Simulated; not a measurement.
# Cs3ScF6, a composed functional: a self-consistent calculation at fixed positions

Program: an electronic-structure code (development build), plane waves with its own PAW datasets. The cell is a known structure type with other elements put in, then strained and with its atoms displaced. It was generated, and needn't be a real material.

## Input

Lengths are in Å, energies in eV and positions fractional. Keys for the starting density, mixing and convergence are left out.

```yaml
crystal:
  lattice:
    - [-0.267377, 4.80947, 4.863714]
    - [4.83568, -0.136911, 4.733248]
    - [4.83618, 4.679505, -0.137411]
  atoms:
    - { symbol: Cs, position: [0.4915, 0.489885, 0.526227] }
    - { symbol: Cs, position: [0.246159, 0.263669, 0.250967] }
    - { symbol: Cs, position: [0.775725, 0.735128, 0.742049] }
    - { symbol: Sc, position: [0.990571, 0.008315, 0.989355] }
    - { symbol: F, position: [0.823761, 0.211125, 0.196032] }
    - { symbol: F, position: [0.210902, 0.818734, 0.189044] }
    - { symbol: F, position: [0.211081, 0.814653, 0.805489] }
    - { symbol: F, position: [0.817463, 0.218664, 0.797085] }
    - { symbol: F, position: [0.194404, 0.203052, 0.795157] }
    - { symbol: F, position: [0.77812, 0.807767, 0.204737] }
kpoints:
  mp_grid: { grid: [3, 3, 3], shift: [0.5, 0.0, 0.5] }
magnetization:
  spin_polarized: false
scf:
  occupations: { method: fermi_dirac }
  lower_state_search: "off"
hamiltonian:
  pseudopotentials: { kind: paw }
  xc: { exchange: { rpw86: 0.34, slater: 0.66 }, correlation: pbe }
basis:
  ecutwfc: 420
```

## Result

- Free energy: -23495.7393 eV per cell, -2349.5739 eV per atom (its zero depends on the PAW datasets)
- Energy extrapolated to zero smearing: -23495.7393 eV per cell
- Valence electrons: 80
- k-points at the start of the run: 14
- Spin: not polarised

Electrons near each atom are the smooth valence density's integral over a sphere (radii in Å: Cs 1.40, Sc 1.40, F 0.96). The spheres may overlap, only waves up to 11 Å⁻¹ are summed, and the values aren't ionic charges.

| Atom | Electrons |
|---|---|
| Cs 1 | 6.67 |
| Cs 2 | 6.64 |
| Cs 3 | 6.64 |
| Sc 4 | 10.99 |
| F 5 | 6.67 |
| F 6 | 6.67 |
| F 7 | 6.70 |
| F 8 | 6.76 |
| F 9 | 6.70 |
| F 10 | 6.67 |

Long-wave Fourier components of the smooth valence density, as its integral over the cell times exp(-iG·r), in electrons:

| h k l | d, Å | Re | Im |
|---|---|---|---|
| 1 0 0 | 5.836 | 16.2 | -0.56 |
| 0 1 0 | 5.637 | 14.2 | -1.81 |
| 0 0 1 | 5.635 | 15.0 | 1.69 |
| 1 1 1 | 5.430 | 15.6 | -0.54 |
| 0 1 1 | 4.958 | 18.8 | -1.31 |
| 1 1 0 | 4.862 | 17.6 | -4.30 |
| 1 0 1 | 4.808 | 18.6 | 1.01 |
| 1 0 -1 | 3.570 | 11.5 | -1.40 |
| 1 -1 0 | 3.550 | 11.9 | 1.60 |
| 0 1 -1 | 3.425 | 11.0 | 0.86 |
| 2 1 1 | 3.412 | 10.7 | -2.59 |
| 1 2 1 | 3.381 | 10.7 | -0.95 |
| 1 1 2 | 3.361 | 11.4 | 3.53 |
| 1 -1 -1 | 3.069 | -1.79 | 0.36 |

This state isn't known to be the ground state.
